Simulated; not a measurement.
# TmRh3, PBE: a self-consistent calculation at fixed positions

Program: an electronic-structure code (development build), plane waves with its own PAW datasets. The cell is a known structure type with other elements put in, then strained and with its atoms displaced. It was generated, and needn't be a real material.

## Input

Lengths are in Å, energies in eV and positions fractional. Keys for the starting density, mixing and convergence are left out.

```yaml
crystal:
  lattice:
    - [4.061409, -0.017117, 0.03663]
    - [-0.017117, 4.075073, -0.002772]
    - [0.03663, -0.002772, 4.205903]
  atoms:
    - { symbol: Tm, position: [0.004076, 0.007058, 0.023678] }
    - { symbol: Rh, position: [0.004122, 0.487909, 0.484894] }
    - { symbol: Rh, position: [0.505554, 0.01594, 0.50992] }
    - { symbol: Rh, position: [0.508214, 0.501535, 0.999328] }
kpoints:
  mp_grid: { grid: [5, 5, 4], shift: [0.0, 0.5, 0.5] }
magnetization:
  spin_polarized: false
scf:
  occupations: { method: fermi_dirac }
  lower_state_search: "off"
hamiltonian:
  pseudopotentials: { kind: paw }
  xc: pbe
basis:
  ecutwfc: 420
```

## Result

- Free energy: -32121.0443 eV per cell, -8030.2611 eV per atom (its zero depends on the PAW datasets)
- Energy extrapolated to zero smearing: -32120.7826 eV per cell
- Valence electrons: 74
- k-points at the start of the run: 50
- Spin: not polarised

Electrons near each atom are the smooth valence density's integral over a sphere (radii in Å: Tm 1.40, Rh 1.40). The spheres may overlap, only waves up to 11 Å⁻¹ are summed, and the values aren't ionic charges.

| Atom | Electrons |
|---|---|
| Tm 1 | 21.07 |
| Rh 2 | 16.12 |
| Rh 3 | 16.11 |
| Rh 4 | 16.11 |

Long-wave Fourier components of the smooth valence density, as its integral over the cell times exp(-iG·r), in electrons:

| h k l | d, Å | Re | Im |
|---|---|---|---|
| 0 0 1 | 4.205 | 5.09 | -3.13 |
| 0 1 0 | 4.075 | 5.13 | -3.00 |
| 1 0 0 | 4.061 | 5.20 | 0.33 |
| 1 0 1 | 2.947 | 4.78 | -3.96 |
| 0 1 -1 | 2.928 | 4.95 | 1.96 |
| 0 1 1 | 2.925 | 4.72 | 0.56 |
| 1 0 -1 | 2.896 | 4.99 | 4.02 |
| 1 -1 0 | 2.889 | 5.09 | 0.24 |
| 1 1 0 | 2.864 | 5.07 | -0.83 |
| 1 -1 1 | 2.396 | 38.9 | -2.10 |
| 1 1 1 | 2.380 | 38.2 | -3.82 |
| 1 -1 -1 | 2.366 | 38.1 | 1.26 |
| 1 1 -1 | 2.355 | 38.2 | -0.48 |
| 0 0 2 | 2.103 | 32.9 | -3.02 |

This state isn't known to be the ground state.
